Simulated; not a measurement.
# Cu2K2O4, PBE +U: a self-consistent calculation at fixed positions

Program: an electronic-structure code (development build), plane waves with its own PAW datasets. The cell matches entry 1530993 of the Crystallography Open Database, at 0.966 times its volume per atom.

## Input

Lengths are in Å, energies in eV and positions fractional. Keys for the starting density, mixing and convergence are left out.

```yaml
crystal:
  lattice:
    - [2.16261952, 5.78296818, 0.0]
    - [2.16261952, -5.78296818, 0.0]
    - [0.0, 0.0, -5.35538741]
  atoms:
    - { symbol: Cu, position: [0.0059, 0.9941, 0.75] }
    - { symbol: Cu, position: [0.9941, 0.0059, 0.25] }
    - { symbol: K, position: [0.3005, 0.6995, 0.75] }
    - { symbol: K, position: [0.6995, 0.3005, 0.25] }
    - { symbol: O, position: [0.1049, 0.8951, 0.0] }
    - { symbol: O, position: [0.8951, 0.1049, 0.5] }
    - { symbol: O, position: [0.8951, 0.1049, 0.0] }
    - { symbol: O, position: [0.1049, 0.8951, 0.5] }
kpoints:
  mp_grid: { grid: [5, 5, 4], shift: [0.0, 0.0, 0.0] }
magnetization:
  spin_polarized: true
scf:
  occupations: { method: fermi_dirac }
hamiltonian:
  pseudopotentials: { kind: paw }
  xc: pbe
  hubbard:
    projectors: all-electron-ortho-atomic
    sites:
      - { species: Cu, l: d, u_eff: 4.78 }
      - { species: O, l: p, u_eff: 4.63 }
basis:
  ecutwfc: 420
```

## Result

- Free energy: -18584.3383 eV per cell, -2323.0423 eV per atom (its zero depends on the PAW datasets)
- Energy extrapolated to zero smearing: -18584.3383 eV per cell
- Valence electrons: 80
- k-points at the start of the run: 27
- Spin: collinear, with every site's spin moment under 0.01 μB

Electrons near each atom are the smooth valence density's integral over a sphere (radii in Å: Cu 1.40, K 1.40, O 0.95). The spheres may overlap, only waves up to 11 Å⁻¹ are summed, and the values aren't ionic charges.

| Atom | Electrons |
|---|---|
| Cu 1 | 20.12 |
| Cu 2 | 20.12 |
| K 3 | 7.87 |
| K 4 | 7.87 |
| O 5 | 5.71 |
| O 6 | 5.71 |
| O 7 | 5.71 |
| O 8 | 5.71 |

Long-wave Fourier components of the smooth valence density, as its integral over the cell times exp(-iG·r), in electrons:

| h k l | d, Å | Re | Im |
|---|---|---|---|
| 1 -1 0 | 5.783 | 28.3 | 0.00 |
| 0 1 0 | 4.051 | 44.6 | 0.00 |
| 1 0 0 | 4.051 | 44.6 | 0.00 |
| 1 -1 1 | 3.929 | -5.03 | 0.00 |
| 1 -1 -1 | 3.929 | 5.03 | 0.00 |
| 0 1 1 | 3.231 | -11.4 | 0.00 |
| 0 1 -1 | 3.231 | 11.4 | 0.00 |
| 1 0 1 | 3.231 | 11.4 | 0.00 |
| 1 0 -1 | 3.231 | -11.4 | 0.00 |
| 2 -2 0 | 2.892 | 15.1 | 0.00 |
| 1 -2 0 | 2.878 | 28.9 | 0.00 |
| 2 -1 0 | 2.878 | 28.9 | 0.00 |
| 0 0 2 | 2.678 | -19.4 | 0.00 |
| 2 -2 1 | 2.544 | 12.1 | 0.00 |

This state isn't known to be the ground state.
